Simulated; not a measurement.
# Nb4LaCd, r2SCAN +U: a self-consistent calculation at fixed positions

Program: an electronic-structure code (development build), plane waves with its own PAW datasets. The cell is a known structure type with other elements put in, at an estimated volume. It was generated, and needn't be a real material.

## Input

Lengths are in Å, energies in eV and positions fractional. Keys for the starting density, mixing and convergence are left out.

```yaml
crystal:
  lattice:
    - [0.0, 3.783728, 3.783728]
    - [3.783728, 0.0, 3.783728]
    - [3.783728, 3.783728, 0.0]
  atoms:
    - { symbol: Nb, position: [0.62567, 0.62567, 0.62567] }
    - { symbol: Nb, position: [0.12299, 0.62567, 0.62567] }
    - { symbol: Nb, position: [0.62567, 0.62567, 0.12299] }
    - { symbol: Nb, position: [0.62567, 0.12299, 0.62567] }
    - { symbol: La, position: [0.25, 0.25, 0.25] }
    - { symbol: Cd, position: [0.0, 0.0, 0.0] }
kpoints:
  mp_grid: { grid: [4, 4, 4], shift: [0.0, 0.0, 0.0] }
magnetization:
  spin_polarized: false
scf:
  occupations: { method: fermi_dirac }
  lower_state_search: "off"
hamiltonian:
  pseudopotentials: { kind: paw }
  xc: r2scan
  hubbard:
    projectors: all-electron-ortho-atomic
    sites: [{ species: La, l: d, u_eff: 5.29 }]
basis:
  ecutwfc: 500
```

## Result

- Free energy: -32778.2950 eV per cell, -5463.0492 eV per atom (its zero depends on the PAW datasets)
- Energy extrapolated to zero smearing: -32778.1851 eV per cell
- Valence electrons: 83
- k-points at the start of the run: 8
- Spin: not polarised

Electrons near each atom are the smooth valence density's integral over a sphere (radii in Å: Nb 1.40, La 1.40, Cd 1.40). The spheres may overlap, only waves up to 11 Å⁻¹ are summed, and the values aren't ionic charges.

| Atom | Electrons |
|---|---|
| Nb 1 | 11.89 |
| Nb 2 | 11.89 |
| Nb 3 | 11.89 |
| Nb 4 | 11.89 |
| La 5 | 8.47 |
| Cd 6 | 19.00 |

Eigenvalues of the Hubbard occupation matrices (for one spin):

- La 5 5d: 0.21 0.21 0.21 0.30 0.30

Long-wave Fourier components of the smooth valence density, as its integral over the cell times exp(-iG·r), in electrons:

| h k l | d, Å | Re | Im |
|---|---|---|---|
| 0 0 1 | 4.369 | 3.18 | 6.97 |
| 0 1 0 | 4.369 | 3.18 | 6.97 |
| 1 0 0 | 4.369 | 3.18 | 6.97 |
| 1 1 1 | 4.369 | 3.18 | -6.97 |
| 0 1 1 | 3.784 | 9.54 | 0.00 |
| 1 0 1 | 3.784 | 9.54 | 0.00 |
| 1 1 0 | 3.784 | 9.54 | 0.00 |
| 0 1 -1 | 2.675 | 15.7 | 0.00 |
| 1 0 -1 | 2.675 | 15.7 | 0.00 |
| 1 1 2 | 2.675 | 15.7 | 0.00 |
| 1 2 1 | 2.675 | 15.7 | 0.00 |
| 1 -1 0 | 2.675 | 15.7 | 0.00 |
| 2 1 1 | 2.675 | 15.7 | 0.00 |
| 0 1 2 | 2.282 | 17.3 | 8.78 |

This state isn't known to be the ground state.
